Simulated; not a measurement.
# AuMoS2, a composed functional: a self-consistent calculation at fixed positions

Program: an electronic-structure code (development build), plane waves with its own PAW datasets. The cell is a known structure type with other elements put in, then strained and with its atoms displaced. It was generated, and needn't be a real material.

## Input

Lengths are in Å, energies in eV and positions fractional. Keys for the starting density, mixing and convergence are left out.

```yaml
crystal:
  lattice:
    - [1.759063, 3.066507, 0.028354]
    - [-1.761705, 3.068032, 0.050378]
    - [-1.806074, 1.116571, 7.288102]
  atoms:
    - { symbol: Au, position: [0.795776, 0.341928, 0.511069] }
    - { symbol: Mo, position: [0.262683, 0.392382, 0.022801] }
    - { symbol: S, position: [0.785647, 0.228372, 0.858482] }
    - { symbol: S, position: [0.75409, 0.562654, 0.174269] }
kpoints:
  mp_grid: { grid: [6, 6, 3], shift: [0.5, 0.0, 0.0] }
magnetization:
  spin_polarized: false
scf:
  occupations: { method: methfessel_paxton, width: 0.0269 }
  lower_state_search: "off"
hamiltonian:
  pseudopotentials: { kind: paw }
  xc: { exchange: b88, correlation: lda }
basis:
  ecutwfc: 420
```

## Result

- Free energy: -20144.4363 eV per cell, -5036.1091 eV per atom (its zero depends on the PAW datasets)
- Energy extrapolated to zero smearing: -20144.4362 eV per cell
- Valence electrons: 45
- k-points at the start of the run: 54
- Spin: not polarised

Electrons near each atom are the smooth valence density's integral over a sphere (radii in Å: Au 1.40, Mo 1.40, S 1.32). The spheres may overlap, only waves up to 11 Å⁻¹ are summed, and the values aren't ionic charges.

| Atom | Electrons |
|---|---|
| Au 1 | 17.72 |
| Mo 2 | 13.38 |
| S 3 | 5.77 |
| S 4 | 5.98 |

Long-wave Fourier components of the smooth valence density, as its integral over the cell times exp(-iG·r), in electrons:

| h k l | d, Å | Re | Im |
|---|---|---|---|
| 0 0 1 | 7.262 | 0.61 | -1.14 |
| 0 0 2 | 3.631 | 19.5 | -3.90 |
| 0 1 1 | 3.034 | 2.40 | 6.70 |
| 1 1 0 | 3.026 | 4.78 | -5.15 |
| 1 0 0 | 3.024 | 3.40 | 8.77 |
| 1 1 1 | 2.972 | -11.1 | 18.0 |
| 1 0 -1 | 2.938 | -1.93 | -16.4 |
| 0 1 0 | 2.923 | -14.2 | -15.9 |
| 0 1 2 | 2.691 | -9.45 | -8.70 |
| 1 0 1 | 2.665 | -4.52 | -13.8 |
| 1 1 -1 | 2.643 | -9.33 | 9.02 |
| 1 1 2 | 2.539 | 2.18 | 1.28 |
| 1 0 -2 | 2.498 | 2.87 | 1.92 |
| 0 1 -1 | 2.474 | -2.15 | 1.39 |

This state isn't known to be the ground state.
